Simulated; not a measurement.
# Hg4Br4Ag4S4, r2SCAN: a self-consistent calculation at fixed positions

Program: an electronic-structure code (development build), plane waves with its own PAW datasets. The cell is strained, with displaced atoms. It was generated, and needn't be a real material.

## Input

Lengths are in Å, energies in eV and positions fractional. Keys for the starting density, mixing and convergence are left out.

```yaml
crystal:
  lattice:
    - [9.571834, -0.078452, -0.002522]
    - [-0.037901, 4.678072, 0.014061]
    - [-0.002464, 0.028435, 9.357458]
  atoms:
    - { symbol: Hg, position: [0.246288, 0.494534, 0.749597] }
    - { symbol: Hg, position: [0.737828, 0.487318, 0.249752] }
    - { symbol: Br, position: [0.231793, 0.020658, 0.966827] }
    - { symbol: Br, position: [0.748935, 0.013998, 0.015301] }
    - { symbol: Br, position: [0.248337, 0.986125, 0.492904] }
    - { symbol: Br, position: [0.75148, 0.976121, 0.505629] }
    - { symbol: Ag, position: [0.087086, 0.985878, 0.195201] }
    - { symbol: Ag, position: [0.426909, 0.012547, 0.207454] }
    - { symbol: Ag, position: [0.571345, 0.950104, 0.795307] }
    - { symbol: Ag, position: [0.906396, 0.975194, 0.799824] }
    - { symbol: S, position: [0.001044, 0.536775, 0.741465] }
    - { symbol: S, position: [0.507739, 0.476155, 0.74052] }
    - { symbol: S, position: [0.513867, 0.492406, 0.245583] }
    - { symbol: S, position: [0.994502, 0.520136, 0.24859] }
    - { symbol: Hg, position: [0.009169, 0.478642, 0.493292] }
    - { symbol: Hg, position: [0.497026, 0.475094, 0.496725] }
kpoints:
  mp_grid: { grid: [2, 4, 2], shift: [0.0, 0.5, 0.0] }
magnetization:
  spin_polarized: false
scf:
  occupations: { method: fermi_dirac, width: 0.0549 }
  lower_state_search: "off"
hamiltonian:
  pseudopotentials: { kind: paw }
  xc: r2scan
basis:
  ecutwfc: 500
```

## Result

- Free energy: -100526.6408 eV per cell, -6282.9151 eV per atom (its zero depends on the PAW datasets)
- Energy extrapolated to zero smearing: -100526.6408 eV per cell
- Valence electrons: 208
- k-points at the start of the run: 8
- Spin: not polarised

Electrons near each atom are the smooth valence density's integral over a sphere (radii in Å: Hg 1.40, Br 1.40, Ag 1.40, S 1.32). The spheres may overlap, only waves up to 11 Å⁻¹ are summed, and the values aren't ionic charges.

| Atom | Electrons |
|---|---|
| Hg 1 | 18.58 |
| Hg 2 | 18.77 |
| Br 3 | 6.12 |
| Br 4 | 6.15 |
| Br 5 | 6.06 |
| Br 6 | 6.06 |
| Ag 7 | 18.03 |
| Ag 8 | 17.96 |
| Ag 9 | 18.04 |
| Ag 10 | 18.06 |
| S 11 | 5.51 |
| S 12 | 5.49 |
| S 13 | 5.70 |
| S 14 | 5.47 |
| Hg 15 | 18.70 |
| Hg 16 | 18.70 |

Long-wave Fourier components of the smooth valence density, as its integral over the cell times exp(-iG·r), in electrons:

| h k l | d, Å | Re | Im |
|---|---|---|---|
| 1 0 0 | 9.571 | -2.15 | -0.07 |
| 0 0 1 | 9.357 | -16.8 | -0.42 |
| 1 0 -1 | 6.692 | -3.80 | 0.26 |
| 1 0 1 | 6.689 | 6.64 | 2.83 |
| 2 0 0 | 4.785 | 30.5 | -5.89 |
| 0 0 2 | 4.679 | -49.8 | 1.43 |
| 0 1 0 | 4.678 | 0.82 | 1.79 |
| 2 0 -1 | 4.261 | -17.1 | 2.11 |
| 2 0 1 | 4.260 | -26.1 | -2.59 |
| 1 -1 0 | 4.230 | 3.30 | -1.88 |
| 1 0 -2 | 4.204 | 17.7 | -1.67 |
| 1 0 2 | 4.203 | -9.26 | -2.08 |
| 0 1 1 | 4.194 | 40.9 | 5.32 |
| 1 1 0 | 4.176 | -2.89 | 3.16 |

This state isn't known to be the ground state.
